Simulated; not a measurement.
# SeIr, r2SCAN: a self-consistent calculation at fixed positions

Program: an electronic-structure code (development build), plane waves with its own PAW datasets. The system is an isolated atom, molecule or cluster in a periodic box.

## Input

Lengths are in Å, energies in eV and positions fractional. Keys for the starting density, mixing and convergence are left out.

```yaml
crystal:
  lattice:
    - [11.784257, 0.0, 0.0]
    - [0.0, 9.790533, 0.0]
    - [0.0, 0.0, 12.2256]
  atoms:
    - { symbol: Se, position: [0.778568, 0.470166, 0.186898] }
    - { symbol: Ir, position: [0.866683, 0.48271, 0.357795] }
kpoints:
  mp_grid: { grid: [1, 1, 1], shift: [0.0, 0.0, 0.0] }
magnetization:
  spin_polarized: false
scf:
  occupations: { method: fermi_dirac }
  lower_state_search: "off"
hamiltonian:
  pseudopotentials: { kind: paw }
  xc: r2scan
basis:
  ecutwfc: 500
```

## Result

- Free energy: -17420.1364 eV per cell, -8710.0682 eV per atom (its zero depends on the PAW datasets)
- Energy extrapolated to zero smearing: -17419.9506 eV per cell
- Valence electrons: 33
- k-points at the start of the run: 1
- Spin: not polarised

Electrons near each atom are the smooth valence density's integral over a sphere (radii in Å: Se 1.40, Ir 1.40). The spheres may overlap, only waves up to 11 Å⁻¹ are summed, and the values aren't ionic charges.

| Atom | Electrons |
|---|---|
| Se 1 | 14.80 |
| Ir 2 | 15.53 |

Long-wave Fourier components of the smooth valence density, as its integral over the cell times exp(-iG·r), in electrons:

| h k l | d, Å | Re | Im |
|---|---|---|---|
| 0 0 1 | 12.226 | -4.21 | -27.3 |
| 1 0 0 | 11.784 | 13.7 | 27.4 |
| 0 1 0 | 9.790 | -30.9 | -4.59 |
| 1 0 1 | 8.485 | 17.5 | -12.4 |
| 1 0 -1 | 8.485 | -28.3 | 9.14 |
| 0 1 1 | 7.642 | 0.04 | 25.6 |
| 0 1 -1 | 7.642 | 7.79 | -25.6 |
| 1 1 0 | 7.531 | -8.83 | -27.4 |
| 1 -1 0 | 7.531 | -16.8 | -24.1 |
| 1 1 1 | 6.412 | -17.5 | 8.74 |
| 1 1 -1 | 6.412 | 28.2 | -4.74 |
| 1 -1 1 | 6.412 | -15.4 | 14.5 |
| 1 -1 -1 | 6.412 | 25.1 | -12.5 |
| 0 0 2 | 6.113 | -13.6 | 4.31 |

This state isn't known to be the ground state.
